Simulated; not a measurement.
# Sn2Se2Ga3Si3, a composed functional: a self-consistent calculation at fixed positions

Program: an electronic-structure code (development build), plane waves with its own PAW datasets. The cell is a stack of two films. It was generated, and needn't be a real material.

## Input

Lengths are in Å, energies in eV and positions fractional. Keys for the starting density, mixing and convergence are left out.

```yaml
crystal:
  lattice:
    - [4.150734, -0.07044, 0.045132]
    - [-0.070371, 4.004055, 0.015398]
    - [0.159858, 0.054593, 14.335934]
  atoms:
    - { symbol: Sn, position: [0.648841, 0.142272, 0.342958] }
    - { symbol: Sn, position: [0.130577, 0.641927, 0.111082] }
    - { symbol: Se, position: [0.639838, 0.150984, 0.130844] }
    - { symbol: Se, position: [0.157328, 0.675011, 0.324594] }
    - { symbol: Ga, position: [0.089886, 0.209382, 0.515823] }
    - { symbol: Ga, position: [0.551593, 0.706017, 0.694182] }
    - { symbol: Ga, position: [0.077972, 0.209192, 0.855204] }
    - { symbol: Si, position: [0.574396, 0.223196, 0.6132] }
    - { symbol: Si, position: [0.059635, 0.730587, 0.769641] }
    - { symbol: Si, position: [0.599545, 0.23052, 0.942131] }
kpoints:
  mp_grid: { grid: [4, 5, 2], shift: [0.5, 0.5, 0.0] }
magnetization:
  spin_polarized: false
scf:
  occupations: { method: cold, width: 0.2603 }
  lower_state_search: "off"
hamiltonian:
  pseudopotentials: { kind: paw }
  xc: { exchange: pbe, correlation: vwn5 }
basis:
  ecutwfc: 420
```

## Result

- Free energy: -36581.2167 eV per cell, -3658.1217 eV per atom (its zero depends on the PAW datasets)
- Energy extrapolated to zero smearing: -36581.2297 eV per cell
- Valence electrons: 111
- k-points at the start of the run: 20
- Spin: not polarised

Electrons near each atom are the smooth valence density's integral over a sphere (radii in Å: Sn 1.40, Se 1.40, Ga 1.40, Si 1.40). The spheres may overlap, only waves up to 11 Å⁻¹ are summed, and the values aren't ionic charges.

| Atom | Electrons |
|---|---|
| Sn 1 | 12.14 |
| Sn 2 | 12.07 |
| Se 3 | 15.07 |
| Se 4 | 15.04 |
| Ga 5 | 11.84 |
| Ga 6 | 12.50 |
| Ga 7 | 12.38 |
| Si 8 | 3.43 |
| Si 9 | 3.52 |
| Si 10 | 3.06 |

Long-wave Fourier components of the smooth valence density, as its integral over the cell times exp(-iG·r), in electrons:

| h k l | d, Å | Re | Im |
|---|---|---|---|
| 0 0 1 | 14.333 | -1.58 | -14.6 |
| 0 0 2 | 7.167 | -13.2 | -2.34 |
| 0 0 3 | 4.778 | -1.40 | -13.5 |
| 1 0 0 | 4.148 | 6.34 | -5.96 |
| 1 0 1 | 4.008 | 1.07 | 2.29 |
| 0 1 0 | 4.002 | 4.35 | -11.0 |
| 1 0 -1 | 3.961 | -0.40 | 3.78 |
| 0 1 1 | 3.863 | -0.07 | -3.30 |
| 0 1 -1 | 3.846 | -1.13 | 0.08 |
| 1 0 2 | 3.625 | 20.2 | 12.1 |
| 0 0 4 | 3.583 | -28.7 | -18.1 |
| 1 0 -2 | 3.556 | 0.69 | -19.6 |
| 0 1 2 | 3.506 | 11.6 | -15.7 |
| 0 1 -2 | 3.482 | -4.15 | -21.8 |

This state isn't known to be the ground state.
